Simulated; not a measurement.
# MnI2, PBE0: a self-consistent calculation at fixed positions

Program: an electronic-structure code (development build), plane waves with its own PAW datasets. The cell is strained, with displaced atoms. It was generated, and needn't be a real material.

## Input

Lengths are in Å, energies in eV and positions fractional. Keys for the starting density, mixing and convergence are left out.

```yaml
crystal:
  lattice:
    - [4.198629, -0.028167, -0.017378]
    - [-2.123708, 3.546492, 0.051274]
    - [-0.02849, 0.080616, 6.946953]
  atoms:
    - { symbol: Mn, position: [0.008315, 0.003784, 0.003014], spin: 4.5 }
    - { symbol: I, position: [0.327556, 0.658643, 0.263046] }
    - { symbol: I, position: [0.666499, 0.346425, 0.737314] }
kpoints:
  mp_grid: { grid: [3, 3, 2], shift: [0, 0, 0] }
magnetization:
  spin_polarized: true
scf:
  occupations: { method: gaussian, width: 0.0495 }
hamiltonian:
  pseudopotentials: { kind: paw }
  xc: pbe0
basis:
  ecutwfc: 420
```

## Result

The hybrid ran on the mesh above. Its free energy and density were then corrected to a 5×5×3 mesh, by adding the change that a PBE run showed between the two meshes.

- Free energy: -18934.1568 eV per cell, -6311.3856 eV per atom (its zero depends on the PAW datasets)
- Valence electrons: 49
- k-points at the start of the run: 10
- Spin: collinear
- Total spin moment of the cell: about 5.0 μB

Electrons near each atom are the smooth valence density's integral over a sphere (radii in Å: Mn 1.40, I 1.40). The spheres may overlap, only waves up to 11 Å⁻¹ are summed, and the values aren't ionic charges. The spin moments are the program's own, from other spheres that don't overlap.

| Atom | Electrons | Spin moment, μB |
|---|---|---|
| Mn 1 | 13.59 | 4.68 |
| I 2 | 15.11 | 0.06 |
| I 3 | 15.10 | 0.06 |

Long-wave Fourier components of the smooth valence density, as its integral over the cell times exp(-iG·r), in electrons:

| h k l | d, Å | Re | Im |
|---|---|---|---|
| 0 0 1 | 6.945 | 11.2 | -0.25 |
| 1 -1 0 | 3.630 | 0.58 | -0.69 |
| 1 0 0 | 3.588 | -0.04 | -0.80 |
| 0 1 0 | 3.531 | -1.63 | -0.06 |
| 0 0 2 | 3.473 | -11.4 | -0.37 |
| 1 -1 -1 | 3.243 | -7.67 | -0.77 |
| 1 0 1 | 3.194 | -7.21 | -1.08 |
| 1 -1 1 | 3.192 | 30.2 | 0.15 |
| 1 0 -1 | 3.181 | 29.9 | 0.03 |
| 0 1 1 | 3.178 | 29.1 | -0.77 |
| 0 1 -1 | 3.118 | -5.93 | 0.19 |
| 1 -1 -2 | 2.534 | 19.3 | 0.46 |
| 0 1 2 | 2.506 | 16.2 | -0.70 |
| 1 0 2 | 2.502 | 19.5 | -0.66 |

This state isn't known to be the ground state.
